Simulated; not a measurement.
# S2Au2, Hartree-Fock: a self-consistent calculation at fixed positions

Program: an electronic-structure code (development build), plane waves with its own PAW datasets. The cell is a known structure type with other elements put in, then strained and with its atoms displaced. It was generated, and needn't be a real material.

## Input

Lengths are in Å, energies in eV and positions fractional. Keys for the starting density, mixing and convergence are left out.

```yaml
crystal:
  lattice:
    - [1.933681, 3.327956, 0.015262]
    - [-2.004989, 3.369126, -0.014252]
    - [0.038612, 0.000763, 5.402798]
  atoms:
    - { symbol: S, position: [0.360356, 0.319851, 0.26023] }
    - { symbol: S, position: [0.697924, 0.649063, 0.76088] }
    - { symbol: Au, position: [0.009271, 0.995889, 0.003559] }
    - { symbol: Au, position: [0.007206, 0.001344, 0.482887] }
kpoints:
  mp_grid: { grid: [4, 4, 2], shift: [0, 0, 0] }
magnetization:
  spin_polarized: false
scf:
  occupations: { method: gaussian, width: 0.0327 }
hamiltonian:
  pseudopotentials: { kind: paw }
  xc: hf
basis:
  ecutwfc: 420
```

## Result

The hybrid ran on the mesh above. Its free energy and density were then corrected to a 5×5×4 mesh, by adding the change that a PBE run showed between the two meshes.

- Free energy: -27806.4810 eV per cell, -6951.6202 eV per atom (its zero depends on the PAW datasets)
- Valence electrons: 50
- k-points at the start of the run: 20
- Spin: not polarised

Electrons near each atom are the smooth valence density's integral over a sphere (radii in Å: S 1.32, Au 1.40). The spheres may overlap, only waves up to 11 Å⁻¹ are summed, and the values aren't ionic charges.

| Atom | Electrons |
|---|---|
| S 1 | 5.35 |
| S 2 | 5.27 |
| Au 3 | 17.97 |
| Au 4 | 17.98 |

Long-wave Fourier components of the smooth valence density, as its integral over the cell times exp(-iG·r), in electrons:

| h k l | d, Å | Re | Im |
|---|---|---|---|
| 0 0 1 | 5.402 | 0.11 | -2.09 |
| 0 1 0 | 3.426 | 22.8 | -0.08 |
| 1 0 0 | 3.363 | 22.8 | -0.80 |
| 1 1 0 | 3.348 | 22.6 | -0.84 |
| 0 1 -1 | 2.910 | 4.17 | 2.57 |
| 0 1 1 | 2.877 | -4.03 | -1.24 |
| 1 0 1 | 2.872 | -4.03 | -0.62 |
| 1 1 1 | 2.846 | 3.99 | -1.83 |
| 1 1 -1 | 2.845 | -3.90 | 1.80 |
| 1 0 -1 | 2.839 | 4.14 | 0.83 |
| 0 0 2 | 2.701 | 17.0 | 2.35 |
| 0 1 -2 | 2.134 | 16.7 | -1.01 |
| 1 0 2 | 2.119 | 16.5 | 0.29 |
| 0 1 2 | 2.108 | 16.4 | 1.42 |

This state isn't known to be the ground state.
